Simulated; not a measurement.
# ZnYb, a composed functional: a self-consistent calculation at fixed positions

Program: an electronic-structure code (development build), plane waves with its own PAW datasets. The cell is a known structure type with other elements put in, then strained and with its atoms displaced. It was generated, and needn't be a real material.

## Input

Lengths are in Å, energies in eV and positions fractional. Keys for the starting density, mixing and convergence are left out.

```yaml
crystal:
  lattice:
    - [3.524507, 0.004011, 0.006527]
    - [0.004011, 3.522878, -0.002849]
    - [0.006527, -0.002849, 3.505429]
  atoms:
    - { symbol: Zn, position: [0.59929, 0.495532, 0.540445] }
    - { symbol: Yb, position: [0.0494, 0.968998, 0.927726] }
kpoints:
  mp_grid: { grid: [3, 3, 3], shift: [0, 0, 0] }
magnetization:
  spin_polarized: false
scf:
  occupations: { method: fermi_dirac }
hamiltonian:
  pseudopotentials: { kind: paw }
  xc: { preset: r2scan0, exx: 0.087 }
basis:
  ecutwfc: 500
```

## Result

The hybrid ran on the mesh above. Its free energy and density were then corrected to a 5×5×5 mesh, by adding the change that an r2SCAN run showed between the two meshes.

- Free energy: -17129.1736 eV per cell, -8564.5868 eV per atom (its zero depends on the PAW datasets)
- Valence electrons: 36
- k-points at the start of the run: 14
- Spin: not polarised

Electrons near each atom are the smooth valence density's integral over a sphere (radii in Å: Zn 1.40, Yb 1.40). The spheres may overlap, only waves up to 11 Å⁻¹ are summed, and the values aren't ionic charges.

| Atom | Electrons |
|---|---|
| Zn 1 | 11.33 |
| Yb 2 | 22.14 |

Long-wave Fourier components of the smooth valence density, as its integral over the cell times exp(-iG·r), in electrons:

| h k l | d, Å | Re | Im |
|---|---|---|---|
| 1 0 0 | 3.525 | 9.60 | -0.07 |
| 0 1 0 | 3.523 | 8.37 | 3.22 |
| 0 0 1 | 3.505 | 7.18 | 10.2 |
| 1 1 0 | 2.494 | 20.7 | -5.91 |
| 1 0 1 | 2.490 | 19.2 | -3.70 |
| 1 -1 0 | 2.489 | 18.7 | -11.6 |
| 0 1 -1 | 2.487 | 21.3 | -1.63 |
| 0 1 1 | 2.483 | 18.9 | 7.08 |
| 1 0 -1 | 2.481 | 17.5 | -12.8 |
| 1 1 1 | 2.034 | 7.37 | 8.90 |
| 1 -1 1 | 2.033 | 8.29 | 4.42 |
| 1 1 -1 | 2.031 | 4.26 | -4.45 |
| 1 -1 -1 | 2.026 | 1.10 | -7.51 |
| 2 0 0 | 1.762 | 10.2 | -11.4 |

This state isn't known to be the ground state.
